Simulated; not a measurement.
# Ir4Sb12, r2SCAN: a self-consistent calculation at fixed positions

Program: an electronic-structure code (development build), plane waves with its own PAW datasets. The cell matches entry 9015123 of the Crystallography Open Database, at 0.990 times its volume per atom.

## Input

Lengths are in Å, energies in eV and positions fractional. Keys for the starting density, mixing and convergence are left out.

```yaml
crystal:
  lattice:
    - [-4.610962, 4.610962, 4.610962]
    - [4.610962, -4.610962, 4.610962]
    - [4.610962, 4.610962, -4.610962]
  atoms:
    - { symbol: Ir, position: [0.5, 0.5, 0.5] }
    - { symbol: Ir, position: [0.0, 0.0, 0.5] }
    - { symbol: Ir, position: [0.5, 0.0, 0.0] }
    - { symbol: Ir, position: [0.0, 0.5, 0.0] }
    - { symbol: Sb, position: [0.4945, 0.1538, 0.3407] }
    - { symbol: Sb, position: [0.8131, 0.1538, 0.6593] }
    - { symbol: Sb, position: [0.5055, 0.8462, 0.6593] }
    - { symbol: Sb, position: [0.1869, 0.8462, 0.3407] }
    - { symbol: Sb, position: [0.3407, 0.4945, 0.1538] }
    - { symbol: Sb, position: [0.6593, 0.8131, 0.1538] }
    - { symbol: Sb, position: [0.6593, 0.5055, 0.8462] }
    - { symbol: Sb, position: [0.3407, 0.1869, 0.8462] }
    - { symbol: Sb, position: [0.1538, 0.3407, 0.4945] }
    - { symbol: Sb, position: [0.1538, 0.6593, 0.8131] }
    - { symbol: Sb, position: [0.8462, 0.6593, 0.5055] }
    - { symbol: Sb, position: [0.8462, 0.3407, 0.1869] }
kpoints:
  mp_grid: { grid: [3, 3, 3], shift: [0.0, 0.0, 0.0] }
magnetization:
  spin_polarized: false
scf:
  occupations: { method: fermi_dirac }
  lower_state_search: "off"
hamiltonian:
  pseudopotentials: { kind: paw }
  xc: r2scan
basis:
  ecutwfc: 500
```

## Result

- Free energy: -125790.6394 eV per cell, -7861.9150 eV per atom (its zero depends on the PAW datasets)
- Energy extrapolated to zero smearing: -125790.6335 eV per cell
- Valence electrons: 248
- k-points at the start of the run: 4
- Spin: not polarised

Electrons near each atom are the smooth valence density's integral over a sphere (radii in Å: Ir 1.40, Sb 1.40). The spheres may overlap, only waves up to 11 Å⁻¹ are summed, and the values aren't ionic charges.

| Atom | Electrons |
|---|---|
| Ir 1 | 16.29 |
| Ir 2 | 16.29 |
| Ir 3 | 16.29 |
| Ir 4 | 16.29 |
| Sb 5 | 13.22 |
| Sb 6 | 13.22 |
| Sb 7 | 13.22 |
| Sb 8 | 13.22 |
| Sb 9 | 13.22 |
| Sb 10 | 13.22 |
| Sb 11 | 13.22 |
| Sb 12 | 13.22 |
| Sb 13 | 13.22 |
| Sb 14 | 13.22 |
| Sb 15 | 13.22 |
| Sb 16 | 13.22 |

Long-wave Fourier components of the smooth valence density, as its integral over the cell times exp(-iG·r), in electrons:

| h k l | d, Å | Re | Im |
|---|---|---|---|
| 0 0 1 | 6.521 | -14.6 | 0.00 |
| 0 1 0 | 6.521 | -14.6 | 0.00 |
| 0 1 -1 | 6.521 | -14.6 | 0.00 |
| 1 0 0 | 6.521 | -14.6 | 0.00 |
| 1 0 -1 | 6.521 | -14.6 | 0.00 |
| 1 -1 0 | 6.521 | -14.6 | 0.00 |
| 1 1 -1 | 4.611 | -43.4 | 0.00 |
| 1 -1 1 | 4.611 | -43.4 | 0.00 |
| 1 -1 -1 | 4.611 | -43.4 | 0.00 |
| 0 2 -1 | 3.765 | -14.8 | 0.00 |
| 1 1 0 | 3.765 | -14.8 | 0.00 |
| 1 1 -2 | 3.765 | -14.8 | 0.00 |
| 2 0 -1 | 3.765 | -14.8 | 0.00 |
| 0 1 1 | 3.765 | -14.8 | 0.00 |

This state isn't known to be the ground state.
